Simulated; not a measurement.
# Ga2Te4Sn, a composed functional: a self-consistent calculation at fixed positions

Program: an electronic-structure code (development build), plane waves with its own PAW datasets. The cell is a known structure type with other elements put in, at an estimated volume. It was generated, and needn't be a real material.

## Input

Lengths are in Å, energies in eV and positions fractional. Keys for the starting density, mixing and convergence are left out.

```yaml
crystal:
  lattice:
    - [4.197337, 0.0, 0.0]
    - [-2.098668, 3.635001, 0.0]
    - [-2.098668, 1.211667, 13.536654]
  atoms:
    - { symbol: Ga, position: [0.432, 0.568, 0.296] }
    - { symbol: Ga, position: [0.568, 0.432, 0.704] }
    - { symbol: Te, position: [0.146, 0.854, 0.438] }
    - { symbol: Te, position: [0.854, 0.146, 0.562] }
    - { symbol: Sn, position: [0.0, 0.0, 0.0] }
    - { symbol: Te, position: [0.284, 0.716, 0.852] }
    - { symbol: Te, position: [0.716, 0.284, 0.148] }
kpoints:
  mp_grid: { grid: [5, 5, 2], shift: [0.0, 0.0, 0.5] }
magnetization:
  spin_polarized: false
scf:
  occupations: { method: methfessel_paxton, width: 0.0834 }
  lower_state_search: "off"
hamiltonian:
  pseudopotentials: { kind: paw }
  xc: { exchange: { rpbe: 0.37, b88: 0.63 }, correlation: pbesol }
basis:
  ecutwfc: 420
```

## Result

- Free energy: -41669.6893 eV per cell, -5952.8128 eV per atom (its zero depends on the PAW datasets)
- Energy extrapolated to zero smearing: -41669.6872 eV per cell
- Valence electrons: 104
- k-points at the start of the run: 15
- Spin: not polarised

Electrons near each atom are the smooth valence density's integral over a sphere (radii in Å: Ga 1.40, Te 1.40, Sn 1.40). The spheres may overlap, only waves up to 11 Å⁻¹ are summed, and the values aren't ionic charges.

| Atom | Electrons |
|---|---|
| Ga 1 | 11.64 |
| Ga 2 | 11.64 |
| Te 3 | 14.09 |
| Te 4 | 14.09 |
| Sn 5 | 12.06 |
| Te 6 | 14.07 |
| Te 7 | 14.07 |

Long-wave Fourier components of the smooth valence density, as its integral over the cell times exp(-iG·r), in electrons:

| h k l | d, Å | Re | Im |
|---|---|---|---|
| 0 0 1 | 13.537 | -3.81 | 0.00 |
| 0 0 2 | 6.768 | 4.34 | 0.00 |
| 0 0 3 | 4.512 | -5.72 | 0.00 |
| 1 0 0 | 3.620 | -0.12 | 0.00 |
| 1 -1 -1 | 3.620 | -0.12 | 0.00 |
| 0 1 0 | 3.620 | -0.12 | 0.00 |
| 0 1 1 | 3.578 | -2.96 | 0.00 |
| 1 0 -1 | 3.578 | -2.96 | 0.00 |
| 1 -1 0 | 3.578 | -2.99 | 0.00 |
| 0 1 -1 | 3.422 | 2.06 | 0.00 |
| 1 0 1 | 3.422 | 2.06 | 0.00 |
| 1 -1 -2 | 3.422 | 2.06 | 0.00 |
| 0 0 4 | 3.384 | -0.61 | 0.00 |
| 0 1 2 | 3.318 | -1.47 | 0.00 |

This state isn't known to be the ground state.
